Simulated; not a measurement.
# SnLuPd2, a composed functional: a self-consistent calculation at fixed positions

Program: an electronic-structure code (development build), plane waves with its own PAW datasets. The cell is strained, with displaced atoms. It was generated, and needn't be a real material.

## Input

Lengths are in Å, energies in eV and positions fractional. Keys for the starting density, mixing and convergence are left out.

```yaml
crystal:
  lattice:
    - [0.061366, 3.241706, 3.291272]
    - [3.241053, 0.030199, 3.322439]
    - [3.437814, 3.469633, -0.166562]
  atoms:
    - { symbol: Sn, position: [0.4835, 0.503265, 0.482301] }
    - { symbol: Lu, position: [0.000433, 0.986323, 0.013117] }
    - { symbol: Pd, position: [0.275189, 0.250285, 0.230186], spin: 1.0 }
    - { symbol: Pd, position: [0.766992, 0.747257, 0.753843], spin: 1.0 }
kpoints:
  mp_grid: { grid: [3, 3, 3], shift: [0, 0, 0] }
magnetization:
  spin_polarized: true
scf:
  occupations: { method: fermi_dirac }
hamiltonian:
  pseudopotentials: { kind: paw }
  xc:
    exchange: hjs_pbesol
    correlation: pbesol
    exx: { coeff: 0.182, omega: 0.261 }
basis:
  ecutwfc: 420
```

## Result

The hybrid ran on the mesh above. Its free energy and density were then corrected to a 5×5×5 mesh, by adding the change that a PBEsol run showed between the two meshes.

- Free energy: -34448.3174 eV per cell, -8612.0793 eV per atom (its zero depends on the PAW datasets)
- Valence electrons: 75
- k-points at the start of the run: 14
- Spin: collinear, with every site's spin moment under 0.01 μB

Electrons near each atom are the smooth valence density's integral over a sphere (radii in Å: Sn 1.40, Lu 1.40, Pd 1.40). The spheres may overlap, only waves up to 11 Å⁻¹ are summed, and the values aren't ionic charges.

| Atom | Electrons |
|---|---|
| Sn 1 | 12.34 |
| Lu 2 | 22.96 |
| Pd 3 | 17.42 |
| Pd 4 | 17.40 |

Long-wave Fourier components of the smooth valence density, as its integral over the cell times exp(-iG·r), in electrons:

| h k l | d, Å | Re | Im |
|---|---|---|---|
| 0 0 1 | 4.091 | 11.9 | -2.67 |
| 1 1 1 | 3.833 | 8.74 | -1.79 |
| 0 1 0 | 3.781 | 9.26 | 1.86 |
| 1 0 0 | 3.736 | 8.92 | -0.94 |
| 1 1 0 | 3.384 | 1.92 | 5.49 |
| 1 0 1 | 3.329 | 1.64 | 2.44 |
| 0 1 1 | 3.300 | 1.86 | -0.59 |
| 0 1 -1 | 2.443 | 40.5 | 0.82 |
| 1 1 2 | 2.438 | 40.2 | 0.29 |
| 1 0 -1 | 2.407 | 39.8 | -2.31 |
| 1 2 1 | 2.320 | 38.5 | 1.10 |
| 2 1 1 | 2.309 | 37.8 | -1.93 |
| 1 -1 0 | 2.259 | 37.3 | -2.95 |
| 1 1 -1 | 2.103 | 5.75 | 2.65 |

This state isn't known to be the ground state.
